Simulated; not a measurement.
# Zn11Ho4, PBE: a self-consistent calculation at fixed positions

Program: an electronic-structure code (development build), plane waves with its own PAW datasets. The cell is a crystal's, with a point defect. It was generated, and needn't be a real material.

## Input

Lengths are in Å, energies in eV and positions fractional. Keys for the starting density, mixing and convergence are left out.

```yaml
crystal:
  lattice:
    - [6.932594, -0.032947, 0.075787]
    - [-0.021477, 4.474778, -0.063568]
    - [0.124471, -0.160161, 10.97163]
  atoms:
    - { symbol: Zn, position: [0.873749, 0.193626, 0.860727] }
    - { symbol: Zn, position: [0.584762, 0.833494, 0.376961] }
    - { symbol: Zn, position: [0.384239, 0.240367, 0.667455] }
    - { symbol: Zn, position: [0.06648, 0.808429, 0.13078] }
    - { symbol: Zn, position: [0.274934, 0.260989, 0.050292] }
    - { symbol: Zn, position: [0.266895, 0.749313, 0.556064] }
    - { symbol: Zn, position: [0.695571, 0.217486, 0.467647] }
    - { symbol: Zn, position: [0.521696, 0.267768, 0.898264] }
    - { symbol: Zn, position: [0.909781, 0.818271, 0.423918] }
    - { symbol: Zn, position: [0.034462, 0.177473, 0.590399] }
    - { symbol: Zn, position: [0.500993, 0.759268, 0.08403] }
    - { symbol: Ho, position: [0.275634, 0.23127, 0.347211] }
    - { symbol: Ho, position: [0.228346, 0.721936, 0.823109] }
    - { symbol: Ho, position: [0.776077, 0.279119, 0.182941] }
    - { symbol: Ho, position: [0.728464, 0.727051, 0.648194] }
kpoints:
  mp_grid: { grid: [3, 4, 2], shift: [0.0, 0.0, 0.0] }
magnetization:
  spin_polarized: false
scf:
  occupations: { method: fermi_dirac }
  lower_state_search: "off"
hamiltonian:
  pseudopotentials: { kind: paw }
  xc: pbe
basis:
  ecutwfc: 420
```

## Result

- Free energy: -81778.2997 eV per cell, -5451.8866 eV per atom (its zero depends on the PAW datasets)
- Energy extrapolated to zero smearing: -81776.8452 eV per cell
- Valence electrons: 216
- k-points at the start of the run: 14
- Spin: not polarised

Electrons near each atom are the smooth valence density's integral over a sphere (radii in Å: Zn 1.40, Ho 1.40). The spheres may overlap, only waves up to 11 Å⁻¹ are summed, and the values aren't ionic charges.

| Atom | Electrons |
|---|---|
| Zn 1 | 11.04 |
| Zn 2 | 11.56 |
| Zn 3 | 11.27 |
| Zn 4 | 11.06 |
| Zn 5 | 11.22 |
| Zn 6 | 11.25 |
| Zn 7 | 11.59 |
| Zn 8 | 11.25 |
| Zn 9 | 11.38 |
| Zn 10 | 11.30 |
| Zn 11 | 11.02 |
| Ho 12 | 18.90 |
| Ho 13 | 18.89 |
| Ho 14 | 18.87 |
| Ho 15 | 18.92 |

Long-wave Fourier components of the smooth valence density, as its integral over the cell times exp(-iG·r), in electrons:

| h k l | d, Å | Re | Im |
|---|---|---|---|
| 0 0 1 | 10.966 | -17.1 | 1.76 |
| 1 0 0 | 6.931 | -8.43 | -4.72 |
| 1 0 1 | 5.918 | 5.76 | -12.1 |
| 1 0 -1 | 5.801 | -13.9 | -10.9 |
| 0 0 2 | 5.483 | 3.49 | -7.15 |
| 0 1 0 | 4.473 | 15.7 | -11.0 |
| 1 0 2 | 4.347 | 7.19 | -9.19 |
| 1 0 -2 | 4.255 | -14.7 | 5.77 |
| 0 1 -1 | 4.184 | 3.87 | -2.73 |
| 0 1 1 | 4.101 | -26.9 | -16.5 |
| 1 -1 0 | 3.774 | 4.68 | -1.75 |
| 1 1 0 | 3.743 | 10.1 | 6.70 |
| 0 0 3 | 3.655 | -10.2 | -10.5 |
| 1 -1 1 | 3.609 | -23.3 | -4.68 |

This state isn't known to be the ground state.
